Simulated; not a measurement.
# RbNb, r2SCAN: a self-consistent calculation at fixed positions

Program: an electronic-structure code (development build), plane waves with its own PAW datasets. The cell is a known structure type with other elements put in, then strained and with its atoms displaced. It was generated, and needn't be a real material.

## Input

Lengths are in Å, energies in eV and positions fractional. Keys for the starting density, mixing and convergence are left out.

```yaml
crystal:
  lattice:
    - [0.03249, 3.178995, 3.201439]
    - [3.177422, 0.02282, 3.211108]
    - [3.218689, 3.229932, -0.018446]
  atoms:
    - { symbol: Rb, position: [0.9598, 0.001571, 0.958316] }
    - { symbol: Nb, position: [0.506688, 0.535309, 0.444881] }
kpoints:
  mp_grid: { grid: [5, 5, 5], shift: [0.5, 0.5, 0.5] }
magnetization:
  spin_polarized: false
scf:
  occupations: { method: cold, width: 0.022 }
  lower_state_search: "off"
hamiltonian:
  pseudopotentials: { kind: paw }
  xc: r2scan
basis:
  ecutwfc: 500
```

## Result

- Free energy: -7834.7429 eV per cell, -3917.3714 eV per atom (its zero depends on the PAW datasets)
- Energy extrapolated to zero smearing: -7834.7430 eV per cell
- Valence electrons: 22
- k-points at the start of the run: 63
- Spin: not polarised

Electrons near each atom are the smooth valence density's integral over a sphere (radii in Å: Rb 1.40, Nb 1.40). The spheres may overlap, only waves up to 11 Å⁻¹ are summed, and the values aren't ionic charges.

| Atom | Electrons |
|---|---|
| Rb 1 | 7.60 |
| Nb 2 | 11.04 |

Long-wave Fourier components of the smooth valence density, as its integral over the cell times exp(-iG·r), in electrons:

| h k l | d, Å | Re | Im |
|---|---|---|---|
| 0 0 1 | 3.734 | -2.74 | -1.46 |
| 1 1 1 | 3.705 | -3.64 | 1.82 |
| 0 1 0 | 3.670 | -2.80 | 1.73 |
| 1 0 0 | 3.655 | -3.14 | 1.61 |
| 1 1 0 | 3.215 | 11.2 | -0.84 |
| 1 0 1 | 3.192 | 10.6 | 4.27 |
| 0 1 1 | 3.181 | 11.2 | 1.96 |
| 1 1 2 | 2.280 | 6.23 | 3.81 |
| 0 1 -1 | 2.275 | 6.54 | -3.27 |
| 1 0 -1 | 2.264 | 6.98 | -1.81 |
| 1 2 1 | 2.259 | 6.97 | 0.56 |
| 2 1 1 | 2.256 | 6.60 | 1.96 |
| 1 -1 0 | 2.228 | 6.98 | 1.48 |
| 1 1 -1 | 1.946 | -1.26 | 2.03 |

This state isn't known to be the ground state.
